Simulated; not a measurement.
# Sr2F2Pb2Se4, PBE: a self-consistent calculation at fixed positions

Program: an electronic-structure code (development build), plane waves with its own PAW datasets. The cell is a known structure type with other elements put in, then strained and with its atoms displaced. It was generated, and needn't be a real material.

## Input

Lengths are in Å, energies in eV and positions fractional. Keys for the starting density, mixing and convergence are left out.

```yaml
crystal:
  lattice:
    - [4.259585, 0.060156, -0.048277]
    - [0.060156, 4.191836, 0.000551]
    - [-0.163494, 0.001865, 14.376169]
  atoms:
    - { symbol: Sr, position: [0.221891, 0.220567, 0.122654] }
    - { symbol: Sr, position: [0.725072, 0.768555, 0.910489] }
    - { symbol: F, position: [0.67738, 0.296686, 0.002367] }
    - { symbol: F, position: [0.21867, 0.757804, 0.007487] }
    - { symbol: Pb, position: [0.200484, 0.244366, 0.641974] }
    - { symbol: Pb, position: [0.740934, 0.718647, 0.361435] }
    - { symbol: Se, position: [0.153202, 0.2802, 0.383663] }
    - { symbol: Se, position: [0.853129, 0.782049, 0.617869] }
    - { symbol: Se, position: [0.208982, 0.339941, 0.805856] }
    - { symbol: Se, position: [0.741692, 0.712517, 0.191461] }
kpoints:
  mp_grid: { grid: [4, 4, 2], shift: [0.0, 0.0, 0.0] }
magnetization:
  spin_polarized: false
scf:
  occupations: { method: fermi_dirac }
  lower_state_search: "off"
hamiltonian:
  pseudopotentials: { kind: paw }
  xc: pbe
basis:
  ecutwfc: 420
```

## Result

- Free energy: -54403.5304 eV per cell, -5440.3530 eV per atom (its zero depends on the PAW datasets)
- Energy extrapolated to zero smearing: -54403.4643 eV per cell
- Valence electrons: 126
- k-points at the start of the run: 20
- Spin: not polarised

Electrons near each atom are the smooth valence density's integral over a sphere (radii in Å: Sr 1.40, F 0.96, Pb 1.40, Se 1.40). The spheres may overlap, only waves up to 11 Å⁻¹ are summed, and the values aren't ionic charges.

| Atom | Electrons |
|---|---|
| Sr 1 | 8.00 |
| Sr 2 | 8.01 |
| F 3 | 6.70 |
| F 4 | 6.69 |
| Pb 5 | 12.17 |
| Pb 6 | 12.10 |
| Se 7 | 15.00 |
| Se 8 | 15.04 |
| Se 9 | 15.16 |
| Se 10 | 15.20 |

Long-wave Fourier components of the smooth valence density, as its integral over the cell times exp(-iG·r), in electrons:

| h k l | d, Å | Re | Im |
|---|---|---|---|
| 0 0 1 | 14.373 | -0.61 | -1.60 |
| 0 0 2 | 7.187 | -6.71 | -1.94 |
| 0 0 3 | 4.791 | 17.8 | -0.89 |
| 1 0 0 | 4.258 | 19.0 | 0.05 |
| 0 1 0 | 4.191 | -11.0 | 1.83 |
| 1 0 -1 | 4.108 | -29.9 | -4.94 |
| 1 0 1 | 4.057 | 3.12 | 5.92 |
| 0 1 1 | 4.024 | 9.58 | 2.87 |
| 0 1 -1 | 4.022 | -14.8 | 0.93 |
| 1 0 -2 | 3.700 | -10.3 | 4.80 |
| 1 0 2 | 3.627 | 4.63 | -1.13 |
| 0 1 2 | 3.621 | 17.2 | -7.72 |
| 0 1 -2 | 3.619 | -4.84 | 11.1 |
| 0 0 4 | 3.593 | -33.7 | 3.84 |

This state isn't known to be the ground state.
